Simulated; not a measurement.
# F6H6Y2, PBE: a self-consistent calculation at fixed positions

Program: an electronic-structure code (development build), plane waves with its own PAW datasets. The cell is a known structure type with other elements put in, then strained and with its atoms displaced. It was generated, and needn't be a real material.

## Input

Lengths are in Å, energies in eV and positions fractional. Keys for the starting density, mixing and convergence are left out.

```yaml
crystal:
  lattice:
    - [6.538215, 0.021283, 0.079372]
    - [-3.250676, 5.646886, -0.080463]
    - [0.044928, -0.026652, 3.706829]
  atoms:
    - { symbol: F, position: [0.401608, 0.311243, 0.250808] }
    - { symbol: F, position: [0.087163, 0.398622, 0.744316] }
    - { symbol: F, position: [0.695441, 0.093911, 0.253761] }
    - { symbol: F, position: [0.605663, 0.69237, 0.745942] }
    - { symbol: F, position: [0.908583, 0.599933, 0.249639] }
    - { symbol: F, position: [0.312984, 0.919841, 0.762655] }
    - { symbol: H, position: [0.246725, 0.145949, 0.251251] }
    - { symbol: H, position: [0.114306, 0.259721, 0.751955] }
    - { symbol: H, position: [0.864261, 0.114749, 0.25072] }
    - { symbol: H, position: [0.74912, 0.86021, 0.75376] }
    - { symbol: H, position: [0.885423, 0.746415, 0.258535] }
    - { symbol: H, position: [0.147818, 0.892455, 0.750033] }
    - { symbol: "Y", position: [0.332099, 0.662574, 0.228288] }
    - { symbol: "Y", position: [0.668134, 0.339255, 0.749108] }
kpoints:
  mp_grid: { grid: [3, 3, 5], shift: [0.5, 0.0, 0.0] }
magnetization:
  spin_polarized: false
scf:
  occupations: { method: fermi_dirac }
  lower_state_search: "off"
hamiltonian:
  pseudopotentials: { kind: paw }
  xc: pbe
basis:
  ecutwfc: 420
```

## Result

- Free energy: -12638.0215 eV per cell, -902.7158 eV per atom (its zero depends on the PAW datasets)
- Energy extrapolated to zero smearing: -12637.9222 eV per cell
- Valence electrons: 70
- k-points at the start of the run: 23
- Spin: not polarised

Electrons near each atom are the smooth valence density's integral over a sphere (radii in Å: F 0.96, H 0.66, Y 1.40). The spheres may overlap, only waves up to 11 Å⁻¹ are summed, and the values aren't ionic charges.

| Atom | Electrons |
|---|---|
| F 1 | 6.80 |
| F 2 | 6.83 |
| F 3 | 6.80 |
| F 4 | 6.81 |
| F 5 | 6.81 |
| F 6 | 6.82 |
| H 7 | 0.81 |
| H 8 | 0.91 |
| H 9 | 0.83 |
| H 10 | 0.86 |
| H 11 | 0.84 |
| H 12 | 0.91 |
| Y 13 | 8.89 |
| Y 14 | 8.89 |

Long-wave Fourier components of the smooth valence density, as its integral over the cell times exp(-iG·r), in electrons:

| h k l | d, Å | Re | Im |
|---|---|---|---|
| 1 0 0 | 5.677 | -9.95 | 0.47 |
| 0 1 0 | 5.657 | -10.6 | -0.47 |
| 1 -1 0 | 5.643 | -9.65 | -0.30 |
| 0 0 1 | 3.706 | 0.78 | 0.02 |
| 1 1 0 | 3.276 | -0.95 | -0.35 |
| 2 -1 0 | 3.268 | -0.98 | 0.54 |
| 1 -2 0 | 3.257 | -0.73 | -0.52 |
| 1 -1 1 | 3.139 | -0.79 | 0.20 |
| 1 0 1 | 3.123 | -0.06 | -1.30 |
| 0 1 -1 | 3.121 | 0.72 | 0.65 |
| 1 0 -1 | 3.084 | -1.04 | -1.03 |
| 0 1 1 | 3.079 | -0.59 | 1.21 |
| 1 -1 -1 | 3.058 | -0.38 | 0.08 |
| 2 0 0 | 2.838 | -6.28 | 0.41 |

This state isn't known to be the ground state.
